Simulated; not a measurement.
# CdS4Al2, PBE: a self-consistent calculation at fixed positions

Program: an electronic-structure code (development build), plane waves with its own PAW datasets. The cell is a crystal's, with a point defect. It was generated, and needn't be a real material.

## Input

Lengths are in Å, energies in eV and positions fractional. Keys for the starting density, mixing and convergence are left out.

```yaml
crystal:
  lattice:
    - [0.041164, 5.805657, 0.069729]
    - [5.58981, 0.041164, -0.008653]
    - [2.823512, 2.858744, -5.124725]
  atoms:
    - { symbol: Cd, position: [0.376963, 0.359167, 0.750196] }
    - { symbol: S, position: [0.597369, 0.110819, 0.282898] }
    - { symbol: S, position: [0.860142, 0.888979, 0.752042] }
    - { symbol: S, position: [0.115542, 0.615382, 0.265954] }
    - { symbol: S, position: [0.490571, 0.469637, 0.013812] }
    - { symbol: Al, position: [0.762004, 0.254424, 0.496177] }
    - { symbol: Al, position: [0.998594, 0.025813, 0.999283] }
kpoints:
  mp_grid: { grid: [4, 4, 4], shift: [0.5, 0.5, 0.5] }
magnetization:
  spin_polarized: false
scf:
  occupations: { method: fermi_dirac, width: 0.022 }
  lower_state_search: "off"
hamiltonian:
  pseudopotentials: { kind: paw }
  xc: pbe
basis:
  ecutwfc: 420
```

## Result

- Free energy: -12937.2803 eV per cell, -1848.1829 eV per atom (its zero depends on the PAW datasets)
- Energy extrapolated to zero smearing: -12937.2784 eV per cell
- Valence electrons: 50
- k-points at the start of the run: 32
- Spin: not polarised

Electrons near each atom are the smooth valence density's integral over a sphere (radii in Å: Cd 1.40, S 1.32, Al 1.40). The spheres may overlap, only waves up to 11 Å⁻¹ are summed, and the values aren't ionic charges.

| Atom | Electrons |
|---|---|
| Cd 1 | 19.05 |
| S 2 | 5.28 |
| S 3 | 5.30 |
| S 4 | 5.25 |
| S 5 | 5.23 |
| Al 6 | 2.38 |
| Al 7 | 2.13 |

Long-wave Fourier components of the smooth valence density, as its integral over the cell times exp(-iG·r), in electrons:

| h k l | d, Å | Re | Im |
|---|---|---|---|
| 0 0 1 | 5.154 | 3.06 | 12.4 |
| 1 0 0 | 5.111 | -12.3 | -7.54 |
| 1 0 1 | 5.005 | 5.48 | -10.7 |
| 0 1 1 | 4.920 | 7.39 | -6.12 |
| 0 1 0 | 4.907 | -9.97 | -12.8 |
| 1 1 1 | 4.056 | -8.40 | -0.57 |
| 1 -1 0 | 3.997 | 15.5 | -1.76 |
| 1 1 0 | 3.210 | 1.46 | 23.0 |
| 1 -1 -1 | 3.189 | 4.02 | -22.3 |
| 1 1 2 | 3.165 | 4.37 | -22.3 |
| 1 -1 1 | 3.129 | 5.60 | 21.8 |
| 1 0 -1 | 2.989 | -8.92 | 6.81 |
| 0 1 2 | 2.932 | 4.68 | 8.42 |
| 1 0 2 | 2.925 | 5.69 | 7.78 |

This state isn't known to be the ground state.
